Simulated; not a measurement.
# Nd4Pd2, PBE: a self-consistent calculation at fixed positions

Program: an electronic-structure code (development build), plane waves with its own PAW datasets. The cell is a known structure type with other elements put in, at an estimated volume. It was generated, and needn't be a real material.

## Input

Lengths are in Å, energies in eV and positions fractional. Keys for the starting density, mixing and convergence are left out.

```yaml
crystal:
  lattice:
    - [0.0, 0.0, 5.937318]
    - [3.653619, -3.653619, 2.968659]
    - [3.653619, 3.653619, -2.968659]
  atoms:
    - { symbol: Nd, position: [0.6635, 0.5, 0.827] }
    - { symbol: Nd, position: [0.1635, 0.173, 0.5] }
    - { symbol: Nd, position: [0.3365, 0.5, 0.173] }
    - { symbol: Nd, position: [0.8365, 0.827, 0.5] }
    - { symbol: Pd, position: [0.25, 0.0, 0.0] }
    - { symbol: Pd, position: [0.75, 0.0, 0.0] }
kpoints:
  mp_grid: { grid: [4, 4, 4], shift: [0.0, 0.0, 0.0] }
magnetization:
  spin_polarized: false
scf:
  occupations: { method: fermi_dirac }
  lower_state_search: "off"
hamiltonian:
  pseudopotentials: { kind: paw }
  xc: pbe
basis:
  ecutwfc: 420
```

## Result

- Free energy: -43266.2727 eV per cell, -7211.0454 eV per atom (its zero depends on the PAW datasets)
- Energy extrapolated to zero smearing: -43265.1572 eV per cell
- Valence electrons: 92
- k-points at the start of the run: 13
- Spin: not polarised

Electrons near each atom are the smooth valence density's integral over a sphere (radii in Å: Nd 1.40, Pd 1.40). The spheres may overlap, only waves up to 11 Å⁻¹ are summed, and the values aren't ionic charges.

| Atom | Electrons |
|---|---|
| Nd 1 | 11.57 |
| Nd 2 | 11.57 |
| Nd 3 | 11.57 |
| Nd 4 | 11.57 |
| Pd 5 | 17.28 |
| Pd 6 | 17.28 |

Long-wave Fourier components of the smooth valence density, as its integral over the cell times exp(-iG·r), in electrons:

| h k l | d, Å | Re | Im |
|---|---|---|---|
| 0 1 0 | 5.167 | 19.6 | 0.00 |
| 0 0 1 | 5.167 | 19.6 | 0.00 |
| 0 1 1 | 3.654 | 11.6 | 0.00 |
| 0 1 -1 | 3.654 | 11.6 | 0.00 |
| 2 1 -1 | 2.969 | 2.61 | 0.00 |
| 1 0 1 | 2.863 | -18.6 | 0.00 |
| 1 1 1 | 2.863 | 18.6 | 0.00 |
| 1 2 0 | 2.863 | -18.6 | 0.00 |
| 1 2 -1 | 2.863 | 18.6 | 0.00 |
| 1 -1 0 | 2.863 | 18.6 | 0.00 |
| 1 -1 -1 | 2.863 | -18.6 | 0.00 |
| 1 0 -2 | 2.863 | 18.6 | 0.00 |
| 1 1 -2 | 2.863 | -18.6 | 0.00 |
| 0 2 0 | 2.583 | 24.9 | 0.00 |

This state isn't known to be the ground state.
